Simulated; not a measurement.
# Ho2O2Cl2, r2SCAN: a self-consistent calculation at fixed positions

Program: an electronic-structure code (development build), plane waves with its own PAW datasets. The cell is strained, with displaced atoms. It was generated, and needn't be a real material.

## Input

Lengths are in Å, energies in eV and positions fractional. Keys for the starting density, mixing and convergence are left out.

```yaml
crystal:
  lattice:
    - [3.920355, 0.044631, 0.005946]
    - [0.044631, 3.823469, -0.009538]
    - [0.010084, -0.016175, 6.586857]
  atoms:
    - { symbol: Ho, position: [0.008853, 0.504974, 0.172837] }
    - { symbol: Ho, position: [0.49844, 0.012639, 0.815417] }
    - { symbol: O, position: [0.007379, 0.984046, 0.996952] }
    - { symbol: O, position: [0.498109, 0.492353, 0.999098] }
    - { symbol: Cl, position: [0.979159, 0.490561, 0.629913] }
    - { symbol: Cl, position: [0.485193, 0.988015, 0.358382] }
kpoints:
  mp_grid: { grid: [5, 5, 3], shift: [0.5, 0.5, 0.5] }
magnetization:
  spin_polarized: false
scf:
  occupations: { method: fermi_dirac }
  lower_state_search: standard
hamiltonian:
  pseudopotentials: { kind: paw }
  xc: r2scan
total_charge: 2
basis:
  ecutwfc: 500
```

## Result

- Free energy: -25992.6166 eV per cell, -4332.1028 eV per atom (its zero depends on the PAW datasets)
- Energy extrapolated to zero smearing: -25992.3629 eV per cell
- Valence electrons: 66
- k-points at the start of the run: 38
- Spin: not polarised

Electrons near each atom are the smooth valence density's integral over a sphere (radii in Å: Ho 1.40, O 0.95, Cl 1.28). The spheres may overlap, only waves up to 11 Å⁻¹ are summed, and the values aren't ionic charges.

| Atom | Electrons |
|---|---|
| Ho 1 | 18.63 |
| Ho 2 | 18.59 |
| O 3 | 5.60 |
| O 4 | 5.60 |
| Cl 5 | 6.03 |
| Cl 6 | 6.02 |

Long-wave Fourier components of the smooth valence density, as its integral over the cell times exp(-iG·r), in electrons:

| h k l | d, Å | Re | Im |
|---|---|---|---|
| 0 0 1 | 6.587 | 19.5 | 0.44 |
| 1 0 0 | 3.920 | -0.05 | -1.16 |
| 0 1 0 | 3.823 | -0.07 | -0.40 |
| 1 0 1 | 3.373 | -0.55 | -20.6 |
| 1 0 -1 | 3.364 | 2.00 | 18.9 |
| 0 1 -1 | 3.313 | -2.57 | -19.7 |
| 0 1 1 | 3.299 | 1.04 | 19.6 |
| 0 0 2 | 3.293 | -9.19 | -1.15 |
| 1 1 0 | 2.769 | -22.6 | 1.36 |
| 1 -1 0 | 2.706 | -22.3 | -1.78 |
| 1 1 -1 | 2.554 | 0.87 | 2.05 |
| 1 1 1 | 2.551 | 1.24 | 1.72 |
| 1 0 2 | 2.525 | 1.87 | -23.0 |
| 1 0 -2 | 2.518 | 1.59 | 23.4 |

This state isn't known to be the ground state.
